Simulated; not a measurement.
# Mg2Sb2Eu, PBE: a self-consistent calculation at fixed positions

Program: an electronic-structure code (development build), plane waves with its own PAW datasets. The cell matches entry 7222675 of the Crystallography Open Database, at 1.044 times its volume per atom.

## Input

Lengths are in Å, energies in eV and positions fractional. Keys for the starting density, mixing and convergence are left out.

```yaml
crystal:
  lattice:
    - [4.762797, 0.0, 0.0]
    - [-2.381398, 4.124704, 0.0]
    - [0.0, 0.0, 7.835536]
  atoms:
    - { symbol: Mg, position: [0.3333, 0.6667, 0.6308] }
    - { symbol: Mg, position: [0.6667, 0.3333, 0.3692] }
    - { symbol: Sb, position: [0.6667, 0.3333, 0.7471] }
    - { symbol: Sb, position: [0.3333, 0.6667, 0.2529] }
    - { symbol: Eu, position: [0.0, 0.0, 0.0] }
kpoints:
  mp_grid: { grid: [5, 5, 3], shift: [0.0, 0.0, 0.5] }
magnetization:
  spin_polarized: false
scf:
  occupations: { method: fermi_dirac }
  lower_state_search: "off"
hamiltonian:
  pseudopotentials: { kind: paw }
  xc: pbe
basis:
  ecutwfc: 420
```

## Result

- Free energy: -25579.8196 eV per cell, -5115.9639 eV per atom (its zero depends on the PAW datasets)
- Energy extrapolated to zero smearing: -25579.3371 eV per cell
- Valence electrons: 67
- k-points at the start of the run: 24
- Spin: not polarised

Electrons near each atom are the smooth valence density's integral over a sphere (radii in Å: Mg 1.40, Sb 1.40, Eu 1.40). The spheres may overlap, only waves up to 11 Å⁻¹ are summed, and the values aren't ionic charges.

| Atom | Electrons |
|---|---|
| Mg 1 | 8.84 |
| Mg 2 | 8.84 |
| Sb 3 | 13.22 |
| Sb 4 | 13.22 |
| Eu 5 | 14.67 |

Long-wave Fourier components of the smooth valence density, as its integral over the cell times exp(-iG·r), in electrons:

| h k l | d, Å | Re | Im |
|---|---|---|---|
| 0 0 1 | 7.835 | 2.13 | 0.00 |
| 0 1 0 | 4.125 | -7.04 | 0.00 |
| 1 0 0 | 4.125 | -7.04 | 0.00 |
| 1 -1 0 | 4.125 | -7.06 | 0.00 |
| 0 0 2 | 3.918 | -11.1 | 0.00 |
| 0 1 1 | 3.650 | 24.8 | 0.00 |
| 0 1 -1 | 3.650 | 8.36 | 0.00 |
| 1 0 1 | 3.650 | 8.36 | 0.00 |
| 1 0 -1 | 3.650 | 24.8 | 0.00 |
| 1 -1 1 | 3.650 | 24.8 | 0.00 |
| 1 -1 -1 | 3.650 | 8.37 | 0.00 |
| 0 1 2 | 2.841 | 29.5 | 0.00 |
| 0 1 -2 | 2.841 | 6.83 | 0.00 |
| 1 0 2 | 2.841 | 6.83 | 0.00 |

This state isn't known to be the ground state.
